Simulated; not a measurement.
# TiRb2Cl6, a composed functional: a self-consistent calculation at fixed positions

Program: an electronic-structure code (development build), plane waves with its own PAW datasets. The cell is a slab in vacuum. It was generated, and needn't be a real material.

## Input

Lengths are in Å, energies in eV and positions fractional. Keys for the starting density, mixing and convergence are left out.

```yaml
crystal:
  lattice:
    - [6.917902, 0.0, 0.0]
    - [3.52063, -6.124292, 0.0]
    - [0.0, 0.0, 12.754497]
  atoms:
    - { symbol: Ti, position: [0.174678, 0.171717, 0.223466] }
    - { symbol: Rb, position: [0.475438, 0.495333, 0.348498] }
    - { symbol: Rb, position: [0.849873, 0.824189, 0.114601] }
    - { symbol: Cl, position: [0.469305, 0.991001, 0.334535] }
    - { symbol: Cl, position: [0.982215, 0.477862, 0.33561] }
    - { symbol: Cl, position: [0.866696, 0.304498, 0.135315] }
    - { symbol: Cl, position: [0.310953, 0.859998, 0.107089] }
    - { symbol: Cl, position: [0.347765, 0.319654, 0.139023] }
    - { symbol: Cl, position: [0.000448, 0.041553, 0.348649] }
kpoints:
  mp_grid: { grid: [3, 3, 1], shift: [0.5, 0.0, 0.0] }
magnetization:
  spin_polarized: false
scf:
  occupations: { method: fermi_dirac }
hamiltonian:
  pseudopotentials: { kind: paw }
  xc: { exchange: r2scan, correlation: pbe }
basis:
  ecutwfc: 500
```

## Result

- Free energy: -15579.4433 eV per cell, -1731.0493 eV per atom (its zero depends on the PAW datasets)
- Energy extrapolated to zero smearing: -15579.4433 eV per cell
- Valence electrons: 72
- k-points at the start of the run: 5
- Spin: not polarised

Electrons near each atom are the smooth valence density's integral over a sphere (radii in Å: Ti 1.40, Rb 1.40, Cl 1.28). The spheres may overlap, only waves up to 11 Å⁻¹ are summed, and the values aren't ionic charges.

| Atom | Electrons |
|---|---|
| Ti 1 | 11.21 |
| Rb 2 | 7.46 |
| Rb 3 | 7.45 |
| Cl 4 | 6.29 |
| Cl 5 | 6.28 |
| Cl 6 | 6.35 |
| Cl 7 | 6.26 |
| Cl 8 | 6.32 |
| Cl 9 | 6.27 |

Long-wave Fourier components of the smooth valence density, as its integral over the cell times exp(-iG·r), in electrons:

| h k l | d, Å | Re | Im |
|---|---|---|---|
| 0 0 1 | 12.755 | 6.56 | -55.6 |
| 0 0 2 | 6.377 | -19.5 | -5.13 |
| 0 1 0 | 6.124 | 6.16 | -11.3 |
| 1 1 0 | 6.050 | -5.13 | -10.8 |
| 1 0 0 | 5.997 | 6.29 | -10.9 |
| 0 1 1 | 5.521 | -7.91 | -3.80 |
| 0 1 -1 | 5.521 | 15.3 | 5.56 |
| 1 1 1 | 5.466 | -12.2 | 6.22 |
| 1 1 -1 | 5.466 | 7.35 | -5.02 |
| 1 0 1 | 5.427 | -7.22 | -6.36 |
| 1 0 -1 | 5.427 | 12.6 | 4.41 |
| 0 1 2 | 4.417 | -2.92 | 6.79 |
| 0 1 -2 | 4.417 | -1.04 | 15.5 |
| 1 1 2 | 4.389 | 7.17 | 11.2 |

This state isn't known to be the ground state.
